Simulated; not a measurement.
# B2Co3Hf, PBEsol: a self-consistent calculation at fixed positions

Program: an electronic-structure code (development build), plane waves with its own PAW datasets. The cell matches entry 1511014 of the Crystallography Open Database, at 1.027 times its volume per atom.

## Input

Lengths are in Å, energies in eV and positions fractional. Keys for the starting density, mixing and convergence are left out.

```yaml
crystal:
  lattice:
    - [2.44127, 4.228401, 0.0]
    - [-2.44127, 4.228401, 0.0]
    - [0.0, 0.0, 3.062684]
  atoms:
    - { symbol: B, position: [0.3333, 0.3334, 0.0] }
    - { symbol: B, position: [0.6666, 0.6667, 0.0] }
    - { symbol: Co, position: [0.5, 0.5, 0.5] }
    - { symbol: Co, position: [0.5, 0.0, 0.5] }
    - { symbol: Co, position: [0.0, 0.5, 0.5] }
    - { symbol: Hf, position: [0.0, 0.0, 0.0] }
kpoints:
  mp_grid: { grid: [4, 4, 6], shift: [0.0, 0.0, 0.5] }
magnetization:
  spin_polarized: false
scf:
  occupations: { method: fermi_dirac }
  lower_state_search: "off"
hamiltonian:
  pseudopotentials: { kind: paw }
  xc: pbesol
basis:
  ecutwfc: 420
```

## Result

- Free energy: -31186.1018 eV per cell, -5197.6836 eV per atom (its zero depends on the PAW datasets)
- Energy extrapolated to zero smearing: -31186.0486 eV per cell
- Valence electrons: 83
- k-points at the start of the run: 21
- Spin: not polarised

Electrons near each atom are the smooth valence density's integral over a sphere (radii in Å: B 1.15, Co 1.39, Hf 1.40). The spheres may overlap, only waves up to 11 Å⁻¹ are summed, and the values aren't ionic charges.

| Atom | Electrons |
|---|---|
| B 1 | 3.08 |
| B 2 | 3.08 |
| Co 3 | 17.53 |
| Co 4 | 17.52 |
| Co 5 | 17.52 |
| Hf 6 | 23.87 |

Long-wave Fourier components of the smooth valence density, as its integral over the cell times exp(-iG·r), in electrons:

| h k l | d, Å | Re | Im |
|---|---|---|---|
| 0 1 0 | 4.228 | 4.29 | 0.00 |
| 1 0 0 | 4.228 | 4.29 | 0.00 |
| 1 1 0 | 4.228 | 4.29 | 0.00 |
| 0 0 1 | 3.063 | -17.9 | 0.00 |
| 0 1 1 | 2.480 | 25.3 | 0.00 |
| 0 1 -1 | 2.480 | 25.3 | 0.00 |
| 1 0 1 | 2.480 | 25.3 | 0.00 |
| 1 0 -1 | 2.480 | 25.3 | 0.00 |
| 1 1 1 | 2.480 | 25.3 | 0.00 |
| 1 1 -1 | 2.480 | 25.3 | 0.00 |
| 1 -1 0 | 2.441 | 5.41 | 0.00 |
| 1 2 0 | 2.441 | 5.41 | 0.00 |
| 2 1 0 | 2.441 | 5.41 | 0.00 |
| 0 2 0 | 2.114 | 42.2 | 0.00 |

This state isn't known to be the ground state.
